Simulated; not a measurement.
# B2Co6Y6, a composed functional: a self-consistent calculation at fixed positions

Program: an electronic-structure code (development build), plane waves with its own PAW datasets. The cell is a known structure type with other elements put in, at an estimated volume. It was generated, and needn't be a real material.

## Input

Lengths are in Å, energies in eV and positions fractional. Keys for the starting density, mixing and convergence are left out.

```yaml
crystal:
  lattice:
    - [3.954306, 0.0, 0.0]
    - [1.977153, -4.87775, 0.0]
    - [0.0, 0.0, -12.553813]
  atoms:
    - { symbol: B, position: [0.0, 0.0, 0.0] }
    - { symbol: B, position: [0.0, 0.0, 0.5] }
    - { symbol: Co, position: [0.6912, 0.6176, 0.75] }
    - { symbol: Co, position: [0.3088, 0.3824, 0.25] }
    - { symbol: "Y", position: [0.0017, 0.9966, 0.75] }
    - { symbol: "Y", position: [0.9983, 0.0034, 0.25] }
    - { symbol: Co, position: [0.5714, 0.8572, 0.9114] }
    - { symbol: Co, position: [0.4286, 0.1428, 0.4114] }
    - { symbol: Co, position: [0.4286, 0.1428, 0.0886] }
    - { symbol: Co, position: [0.5714, 0.8572, 0.5886] }
    - { symbol: "Y", position: [0.289, 0.422, 0.8959] }
    - { symbol: "Y", position: [0.711, 0.578, 0.3959] }
    - { symbol: "Y", position: [0.711, 0.578, 0.1041] }
    - { symbol: "Y", position: [0.289, 0.422, 0.6041] }
kpoints:
  mp_grid: { grid: [5, 4, 2], shift: [0.0, 0.0, 0.0] }
magnetization:
  spin_polarized: false
scf:
  occupations: { method: gaussian, width: 0.0663 }
  lower_state_search: "off"
hamiltonian:
  pseudopotentials: { kind: paw }
  xc: { exchange: r2scan, correlation: pbesol }
basis:
  ecutwfc: 500
```

## Result

- Free energy: -54326.4824 eV per cell, -3880.4630 eV per atom (its zero depends on the PAW datasets)
- Energy extrapolated to zero smearing: -54326.4671 eV per cell
- Valence electrons: 174
- k-points at the start of the run: 22
- Spin: not polarised

Electrons near each atom are the smooth valence density's integral over a sphere (radii in Å: B 1.15, Co 1.39, Y 1.40). The spheres may overlap, only waves up to 11 Å⁻¹ are summed, and the values aren't ionic charges.

| Atom | Electrons |
|---|---|
| B 1 | 2.43 |
| B 2 | 2.43 |
| Co 3 | 16.93 |
| Co 4 | 16.93 |
| Y 5 | 9.01 |
| Y 6 | 9.01 |
| Co 7 | 16.85 |
| Co 8 | 16.85 |
| Co 9 | 16.85 |
| Co 10 | 16.85 |
| Y 11 | 8.96 |
| Y 12 | 8.96 |
| Y 13 | 8.96 |
| Y 14 | 8.96 |

Long-wave Fourier components of the smooth valence density, as its integral over the cell times exp(-iG·r), in electrons:

| h k l | d, Å | Re | Im |
|---|---|---|---|
| 0 0 2 | 6.277 | -7.34 | 0.00 |
| 0 1 0 | 4.878 | 7.65 | 0.00 |
| 0 1 1 | 4.547 | -36.2 | 0.00 |
| 0 1 -1 | 4.547 | 36.2 | 0.00 |
| 0 1 2 | 3.852 | 20.7 | 0.00 |
| 0 1 -2 | 3.852 | 20.7 | 0.00 |
| 1 0 0 | 3.665 | -49.7 | 0.00 |
| 1 1 0 | 3.665 | -49.7 | 0.00 |
| 1 0 1 | 3.518 | -23.2 | 0.00 |
| 1 0 -1 | 3.518 | 23.2 | 0.00 |
| 1 1 1 | 3.518 | 23.2 | 0.00 |
| 1 1 -1 | 3.518 | -23.2 | 0.00 |
| 0 1 3 | 3.176 | -13.1 | 0.00 |
| 0 1 -3 | 3.176 | 13.1 | 0.00 |

This state isn't known to be the ground state.
